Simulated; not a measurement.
# Cu4Sn5Sm2, LDA +U: a self-consistent calculation at fixed positions

Program: an electronic-structure code (development build), plane waves with its own PAW datasets. The cell is a slab in vacuum. It was generated, and needn't be a real material.

## Input

Lengths are in Å, energies in eV and positions fractional. Keys for the starting density, mixing and convergence are left out.

```yaml
crystal:
  lattice:
    - [4.320495, 0.0, 0.0]
    - [1.980553, -12.374262, 0.0]
    - [0.0, 0.0, 20.68027335]
  atoms:
    - { symbol: Cu, position: [0.439459, 0.160396, 0.51857559] }
    - { symbol: Sn, position: [0.11163, 0.704655, 0.45624357] }
    - { symbol: Cu, position: [0.437754, 0.962651, 0.52664186] }
    - { symbol: Sm, position: [0.669654, 0.708872, 0.54633696] }
    - { symbol: Sm, position: [0.005899, 0.009805, 0.41101971] }
    - { symbol: Sn, position: [0.240677, 0.491965, 0.58898029] }
    - { symbol: Sn, position: [0.721962, 0.461408, 0.46224237] }
    - { symbol: Sn, position: [0.354247, 0.22605, 0.41356818] }
    - { symbol: Sn, position: [0.868293, 0.244016, 0.4974367] }
    - { symbol: Cu, position: [0.116659, 0.857193, 0.54150618] }
    - { symbol: Cu, position: [0.632705, 0.809078, 0.43273018] }
kpoints:
  mp_grid: { grid: [4, 2, 1], shift: [0.0, 0.0, 0.0] }
magnetization:
  spin_polarized: false
scf:
  occupations: { method: fermi_dirac, width: 0.0311 }
hamiltonian:
  pseudopotentials: { kind: paw }
  xc: lda
  hubbard:
    projectors: all-electron-ortho-atomic
    sites:
      - { species: Cu, l: d, u_eff: 3.69 }
      - { species: Sm, l: f, u_eff: 4.29 }
efield:
  axis: 3
  dipole_correction: true
  amplitude: -0.108
basis:
  ecutwfc: 420
```

## Result

- Free energy: -71695.1998 eV per cell, -6517.7454 eV per atom (its zero depends on the PAW datasets)
- Energy extrapolated to zero smearing: -71695.1809 eV per cell
- Valence electrons: 178
- k-points at the start of the run: 6
- Spin: not polarised

Electrons near each atom are the smooth valence density's integral over a sphere (radii in Å: Cu 1.40, Sn 1.40, Sm 1.40). The spheres may overlap, only waves up to 11 Å⁻¹ are summed, and the values aren't ionic charges.

| Atom | Electrons |
|---|---|
| Cu 1 | 18.82 |
| Sn 2 | 12.48 |
| Cu 3 | 18.59 |
| Sm 4 | 13.93 |
| Sm 5 | 13.71 |
| Sn 6 | 12.04 |
| Sn 7 | 12.12 |
| Sn 8 | 12.39 |
| Sn 9 | 12.54 |
| Cu 10 | 18.75 |
| Cu 11 | 18.62 |

Eigenvalues of the Hubbard occupation matrices (for one spin):

- Cu 1 3d: 0.96 0.98 0.99 0.99 0.99
- Cu 3 3d: 0.98 0.98 0.99 0.99 0.99
- Sm 4 4f: 0.00 0.00 0.00 0.01 0.92 0.96 0.97
- Sm 5 4f: 0.00 0.00 0.00 0.00 0.96 0.97 0.98
- Cu 10 3d: 0.98 0.98 0.98 0.99 0.99
- Cu 11 3d: 0.97 0.98 0.98 0.99 0.99

Long-wave Fourier components of the smooth valence density, as the integral over the cell of the density times exp(-iG·r), in electrons:

| h k l | d, Å | Re | Im |
|---|---|---|---|
| 0 0 1 | 20.680 | -165 | -8.30 |
| 0 1 0 | 12.374 | 30.0 | 16.5 |
| 0 1 1 | 10.618 | -32.9 | -24.2 |
| 0 1 -1 | 10.618 | -24.7 | -7.13 |
| 0 0 2 | 10.340 | 131 | 12.6 |
| 0 1 2 | 7.935 | 32.0 | 24.3 |
| 0 1 -2 | 7.935 | 18.9 | 1.20 |
| 0 0 3 | 6.893 | -86.5 | -10.7 |
| 0 2 0 | 6.187 | -18.3 | 8.77 |
| 0 1 3 | 6.022 | -27.4 | -13.6 |
| 0 1 -3 | 6.022 | -14.0 | -0.97 |
| 0 2 1 | 5.928 | 17.7 | 0.46 |
| 0 2 -1 | 5.928 | 19.6 | -16.7 |
| 0 2 2 | 5.309 | -17.4 | -8.32 |

This state isn't known to be the ground state. Spin polarisation was switched off, and a magnetic state may lie much lower.
